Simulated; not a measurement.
# CuO2Ca2Cl2, PBE: a self-consistent calculation at fixed positions

Program: an electronic-structure code (development build), plane waves with its own PAW datasets. The cell matches entry 2002174 of the Crystallography Open Database, at 1.049 times its volume per atom.

## Input

Lengths are in Å, energies in eV and positions fractional. Keys for the starting density, mixing and convergence are left out.

```yaml
crystal:
  lattice:
    - [0.0, 3.927689, 0.0]
    - [3.927689, 0.0, 0.0]
    - [1.963844, 1.963844, -7.606976]
  atoms:
    - { symbol: Cu, position: [0.0, 0.0, 0.0] }
    - { symbol: O, position: [0.5, 0.0, 0.0] }
    - { symbol: O, position: [0.0, 0.5, 0.0] }
    - { symbol: Ca, position: [0.3957, 0.3957, 0.2086] }
    - { symbol: Ca, position: [0.6043, 0.6043, 0.7914] }
    - { symbol: Cl, position: [0.1826, 0.1826, 0.6348] }
    - { symbol: Cl, position: [0.8174, 0.8174, 0.3652] }
kpoints:
  mp_grid: { grid: [5, 5, 3], shift: [0.5, 0.5, 0.0] }
magnetization:
  spin_polarized: false
scf:
  occupations: { method: fermi_dirac }
  lower_state_search: "off"
hamiltonian:
  pseudopotentials: { kind: paw }
  xc: pbe
basis:
  ecutwfc: 420
```

## Result

- Free energy: -13562.0209 eV per cell, -1937.4316 eV per atom (its zero depends on the PAW datasets)
- Energy extrapolated to zero smearing: -13561.9968 eV per cell
- Valence electrons: 65
- k-points at the start of the run: 24
- Spin: not polarised

Electrons near each atom are the smooth valence density's integral over a sphere (radii in Å: Cu 1.40, O 0.95, Ca 1.40, Cl 1.28). The spheres may overlap, only waves up to 11 Å⁻¹ are summed, and the values aren't ionic charges.

| Atom | Electrons |
|---|---|
| Cu 1 | 19.07 |
| O 2 | 5.66 |
| O 3 | 5.66 |
| Ca 4 | 8.42 |
| Ca 5 | 8.42 |
| Cl 6 | 6.24 |
| Cl 7 | 6.24 |

Long-wave Fourier components of the smooth valence density, as its integral over the cell times exp(-iG·r), in electrons:

| h k l | d, Å | Re | Im |
|---|---|---|---|
| 0 0 1 | 7.607 | 25.8 | 0.00 |
| 0 0 2 | 3.804 | 13.4 | 0.00 |
| 0 1 0 | 3.803 | 9.08 | 0.00 |
| 0 1 1 | 3.803 | 9.08 | 0.00 |
| 1 0 0 | 3.803 | 9.08 | 0.00 |
| 1 0 1 | 3.803 | 9.08 | 0.00 |
| 0 1 2 | 3.105 | 11.9 | 0.00 |
| 0 1 -1 | 3.105 | 11.9 | 0.00 |
| 1 0 2 | 3.105 | 11.9 | 0.00 |
| 1 0 -1 | 3.105 | 11.9 | 0.00 |
| 1 1 1 | 2.777 | 22.2 | 0.00 |
| 1 -1 0 | 2.777 | 22.2 | 0.00 |
| 1 -1 1 | 2.609 | 4.26 | 0.00 |
| 1 -1 -1 | 2.609 | 4.26 | 0.00 |

This state isn't known to be the ground state.
